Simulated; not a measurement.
# La2Cu4, r2SCAN with spin-orbit coupling: a self-consistent calculation at fixed positions

Program: an electronic-structure code (development build), plane waves with its own PAW datasets. The cell is strained, with displaced atoms. It was generated, and needn't be a real material.

## Input

Lengths are in Å, energies in eV and positions fractional. Keys for the starting density, mixing and convergence are left out.

```yaml
crystal:
  lattice:
    - [2.181968, 3.727915, 0.029243]
    - [-2.191997, 3.763385, 3.897219]
    - [2.177141, -3.695449, 3.821831]
  atoms:
    - { symbol: La, position: [0.989308, 0.022236, 0.963278] }
    - { symbol: La, position: [0.018458, 0.457451, 0.501172] }
    - { symbol: Cu, position: [0.359666, 0.392876, 0.07021] }
    - { symbol: Cu, position: [0.314497, 0.863362, 0.582846] }
    - { symbol: Cu, position: [0.685607, 0.122479, 0.415867] }
    - { symbol: Cu, position: [0.646416, 0.571855, 0.936541] }
kpoints:
  mp_grid: { grid: [5, 4, 4], shift: [0.5, 0.5, 0.0] }
magnetization:
  noncollinear: true
  spin_orbit: true
scf:
  occupations: { method: fermi_dirac }
hamiltonian:
  pseudopotentials: { kind: paw_fr }
  xc: r2scan
basis:
  ecutwfc: 500
```

## Result

- Free energy: -39019.9694 eV per cell, -6503.3282 eV per atom (its zero depends on the PAW datasets)
- Energy extrapolated to zero smearing: -39019.9096 eV per cell
- Valence electrons: 98
- k-points at the start of the run: 40
- Spin: spinor wavefunctions, with every site's spin moment under 0.01 μB

Electrons near each atom are the smooth valence density's integral over a sphere (radii in Å: La 1.40, Cu 1.40). The spheres may overlap, only waves up to 11 Å⁻¹ are summed, and the values aren't ionic charges.

| Atom | Electrons |
|---|---|
| La 1 | 8.17 |
| La 2 | 8.24 |
| Cu 3 | 18.73 |
| Cu 4 | 18.55 |
| Cu 5 | 18.66 |
| Cu 6 | 18.67 |

Long-wave Fourier components of the smooth valence density, as its integral over the cell times exp(-iG·r), in electrons:

| h k l | d, Å | Re | Im |
|---|---|---|---|
| 0 1 0 | 5.426 | -5.21 | -5.36 |
| 0 0 1 | 5.360 | 1.43 | 1.04 |
| 0 1 1 | 3.859 | -51.4 | -2.34 |
| 1 1 0 | 3.791 | 16.2 | -0.37 |
| 0 1 -1 | 3.769 | -14.4 | -3.14 |
| 1 0 0 | 3.767 | -21.4 | 0.12 |
| 1 0 -1 | 3.747 | -11.8 | -0.28 |
| 1 1 -1 | 3.728 | -24.7 | -2.91 |
| 0 2 0 | 2.713 | 16.1 | 3.30 |
| 1 2 0 | 2.705 | 44.1 | 5.38 |
| 1 1 1 | 2.703 | 23.5 | 2.14 |
| 1 -1 -1 | 2.688 | 43.8 | -4.29 |
| 0 0 2 | 2.680 | 38.2 | 0.68 |
| 1 -1 0 | 2.679 | 0.08 | -0.42 |

This state isn't known to be the ground state.
